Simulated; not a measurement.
# Al4, a composed functional: a self-consistent calculation at fixed positions

Program: an electronic-structure code (development build), plane waves with its own PAW datasets. The cell is strained, with displaced atoms. It was generated, and needn't be a real material.

## Input

Lengths are in Å, energies in eV and positions fractional. Keys for the starting density, mixing and convergence are left out.

```yaml
crystal:
  lattice:
    - [-1.99449, 2.133226, 4.072883]
    - [2.043373, -2.036972, 4.049198]
    - [2.073221, 2.139389, 0.036284]
  atoms:
    - { symbol: Al, position: [0.042138, 0.972168, 0.971581] }
    - { symbol: Al, position: [0.006027, 0.519733, 0.434966] }
    - { symbol: Al, position: [0.471724, 0.039062, 0.53563] }
    - { symbol: Al, position: [0.48132, 0.471483, 0.028492] }
kpoints:
  mp_grid: { grid: [4, 4, 6], shift: [0.0, 0.0, 0.0] }
magnetization:
  spin_polarized: false
scf:
  occupations: { method: tetrahedron }
  lower_state_search: "off"
hamiltonian:
  pseudopotentials: { kind: paw }
  xc: { exchange: r2scan, correlation: pbe }
basis:
  ecutwfc: 500
```

## Result

- Free energy: -2160.8269 eV per cell, -540.2067 eV per atom (its zero depends on the PAW datasets)
- Valence electrons: 12
- k-points at the start of the run: 52
- Spin: not polarised

Electrons near each atom are the smooth valence density's integral over a sphere (radii in Å: Al 1.40). The spheres may overlap, only waves up to 11 Å⁻¹ are summed, and the values aren't ionic charges.

| Atom | Electrons |
|---|---|
| Al 1 | 2.06 |
| Al 2 | 2.05 |
| Al 3 | 2.10 |
| Al 4 | 2.10 |

Long-wave Fourier components of the smooth valence density, as its integral over the cell times exp(-iG·r), in electrons:

| h k l | d, Å | Re | Im |
|---|---|---|---|
| 1 0 0 | 4.738 | -0.03 | -0.98 |
| 0 1 0 | 4.704 | -0.03 | -0.20 |
| 1 1 0 | 4.060 | -0.04 | 0.55 |
| 0 0 1 | 2.977 | 0.05 | -0.10 |
| 1 -1 0 | 2.901 | -0.01 | -0.50 |
| 1 0 1 | 2.568 | 0.01 | -0.09 |
| 0 1 -1 | 2.529 | -0.03 | -0.13 |
| 0 1 1 | 2.503 | 0.00 | 0.21 |
| 1 0 -1 | 2.476 | -0.03 | 0.02 |
| 2 1 0 | 2.460 | 0.02 | -0.05 |
| 1 2 0 | 2.446 | 0.03 | -0.06 |
| 1 1 1 | 2.429 | 0.19 | 0.01 |
| 1 1 -1 | 2.373 | -0.07 | 0.01 |
| 2 0 0 | 2.369 | -0.06 | 0.01 |

This state isn't known to be the ground state.
